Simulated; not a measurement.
# BrBi2O4Nd, r2SCAN: a self-consistent calculation at fixed positions

Program: an electronic-structure code (development build), plane waves with its own PAW datasets. The cell is a known structure type with other elements put in, then strained and with its atoms displaced. It was generated, and needn't be a real material.

## Input

Lengths are in Å, energies in eV and positions fractional. Keys for the starting density, mixing and convergence are left out.

```yaml
crystal:
  lattice:
    - [3.927839, -0.009266, 0.009119]
    - [-0.009266, 3.963865, -0.019622]
    - [0.021631, -0.046546, 9.349679]
  atoms:
    - { symbol: Br, position: [0.996137, 0.008044, 0.494843] }
    - { symbol: Bi, position: [0.50049, 0.493608, 0.730767] }
    - { symbol: Bi, position: [0.502465, 0.500583, 0.268871] }
    - { symbol: O, position: [0.512144, 0.997918, 0.848119] }
    - { symbol: O, position: [0.999235, 0.491606, 0.851973] }
    - { symbol: O, position: [0.497355, 0.989365, 0.146204] }
    - { symbol: O, position: [0.006805, 0.496299, 0.14679] }
    - { symbol: Nd, position: [0.000926, 0.994681, 0.000137] }
kpoints:
  mp_grid: { grid: [5, 5, 2], shift: [0.5, 0.5, 0.0] }
magnetization:
  spin_polarized: false
scf:
  occupations: { method: fermi_dirac }
  lower_state_search: standard
hamiltonian:
  pseudopotentials: { kind: paw }
  xc: r2scan
basis:
  ecutwfc: 500
```

## Result

- Free energy: -37237.9895 eV per cell, -4654.7487 eV per atom (its zero depends on the PAW datasets)
- Energy extrapolated to zero smearing: -37237.7807 eV per cell
- Valence electrons: 75
- k-points at the start of the run: 26
- Spin: not polarised

Electrons near each atom are the smooth valence density's integral over a sphere (radii in Å: Br 1.40, Bi 1.40, O 0.95, Nd 1.40). The spheres may overlap, only waves up to 11 Å⁻¹ are summed, and the values aren't ionic charges.

| Atom | Electrons |
|---|---|
| Br 1 | 6.08 |
| Bi 2 | 12.65 |
| Bi 3 | 12.63 |
| O 4 | 5.71 |
| O 5 | 5.71 |
| O 6 | 5.71 |
| O 7 | 5.71 |
| Nd 8 | 11.54 |

Long-wave Fourier components of the smooth valence density, as its integral over the cell times exp(-iG·r), in electrons:

| h k l | d, Å | Re | Im |
|---|---|---|---|
| 0 0 1 | 9.349 | 17.0 | -0.07 |
| 0 0 2 | 4.675 | -12.8 | 0.12 |
| 0 1 0 | 3.964 | -6.76 | -0.27 |
| 1 0 0 | 3.928 | -6.73 | 0.35 |
| 0 1 -1 | 3.662 | 5.75 | 0.56 |
| 0 1 1 | 3.636 | 7.18 | 0.50 |
| 1 0 1 | 3.627 | 6.16 | -0.31 |
| 1 0 -1 | 3.615 | 7.05 | 0.09 |
| 0 0 3 | 3.116 | -7.97 | -0.88 |
| 0 1 -2 | 3.038 | 24.5 | 0.20 |
| 1 0 2 | 3.014 | 24.3 | 0.15 |
| 0 1 2 | 3.009 | 24.8 | 0.51 |
| 1 0 -2 | 3.000 | 25.5 | -0.47 |
| 1 -1 0 | 2.796 | 5.64 | 0.66 |

This state isn't known to be the ground state.
